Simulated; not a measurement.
# Cr2Cl4, r2SCAN: a self-consistent calculation at fixed positions

Program: an electronic-structure code (development build), plane waves with its own PAW datasets. The cell is strained, with displaced atoms. It was generated, and needn't be a real material. It carries a charge of +1 e.

## Input

Lengths are in Å, energies in eV and positions fractional. Keys for the starting density, mixing and convergence are left out.

```yaml
crystal:
  lattice:
    - [6.429446, 0.057084, -0.12585]
    - [0.051359, 5.966773, 0.067098]
    - [-0.066147, 0.039198, 3.414634]
  atoms:
    - { symbol: Cr, position: [0.970479, 0.988092, 0.947272] }
    - { symbol: Cr, position: [0.51925, 0.518371, 0.50649] }
    - { symbol: Cl, position: [0.340803, 0.260776, 0.019012] }
    - { symbol: Cl, position: [0.652196, 0.739073, 0.042201] }
    - { symbol: Cl, position: [0.849866, 0.226166, 0.499814] }
    - { symbol: Cl, position: [0.135947, 0.791336, 0.504913] }
kpoints:
  mp_grid: { grid: [3, 3, 5], shift: [0.0, 0.5, 0.5] }
magnetization:
  spin_polarized: false
scf:
  occupations: { method: fermi_dirac, width: 0.0667 }
  lower_state_search: "off"
hamiltonian:
  pseudopotentials: { kind: paw }
  xc: r2scan
total_charge: 1
basis:
  ecutwfc: 500
```

## Result

- Free energy: -11107.4891 eV per cell, -1851.2482 eV per atom (its zero depends on the PAW datasets)
- Energy extrapolated to zero smearing: -11107.3943 eV per cell
- Valence electrons: 55
- k-points at the start of the run: 23
- Spin: not polarised

Electrons near each atom are the smooth valence density's integral over a sphere (radii in Å: Cr 1.40, Cl 1.28). The spheres may overlap, only waves up to 11 Å⁻¹ are summed, and the values aren't ionic charges.

| Atom | Electrons |
|---|---|
| Cr 1 | 13.17 |
| Cr 2 | 12.83 |
| Cl 3 | 6.10 |
| Cl 4 | 6.23 |
| Cl 5 | 6.23 |
| Cl 6 | 6.22 |

Long-wave Fourier components of the smooth valence density, as the integral over the cell of the density times exp(-iG·r), in electrons:

| h k l | d, Å | Re | Im |
|---|---|---|---|
| 1 0 0 | 6.425 | 0.64 | 3.91 |
| 0 1 0 | 5.965 | 1.64 | 2.10 |
| 1 1 0 | 4.412 | 22.5 | 0.06 |
| 1 -1 0 | 4.332 | 24.3 | 0.65 |
| 0 0 1 | 3.412 | -0.68 | 2.24 |
| 2 0 0 | 3.212 | 14.0 | 0.90 |
| 1 0 -1 | 3.064 | 9.71 | -3.39 |
| 0 1 1 | 2.992 | 16.0 | 2.34 |
| 0 2 0 | 2.982 | 5.15 | -0.06 |
| 1 0 1 | 2.966 | 9.45 | 3.53 |
| 0 1 -1 | 2.933 | 15.6 | -3.17 |
| 2 1 0 | 2.850 | 11.7 | 7.60 |
| 2 -1 0 | 2.807 | -12.1 | 2.62 |
| 1 -1 -1 | 2.739 | 8.28 | -0.69 |

This state isn't known to be the ground state. Spin polarisation was switched off, and a magnetic state may lie much lower.
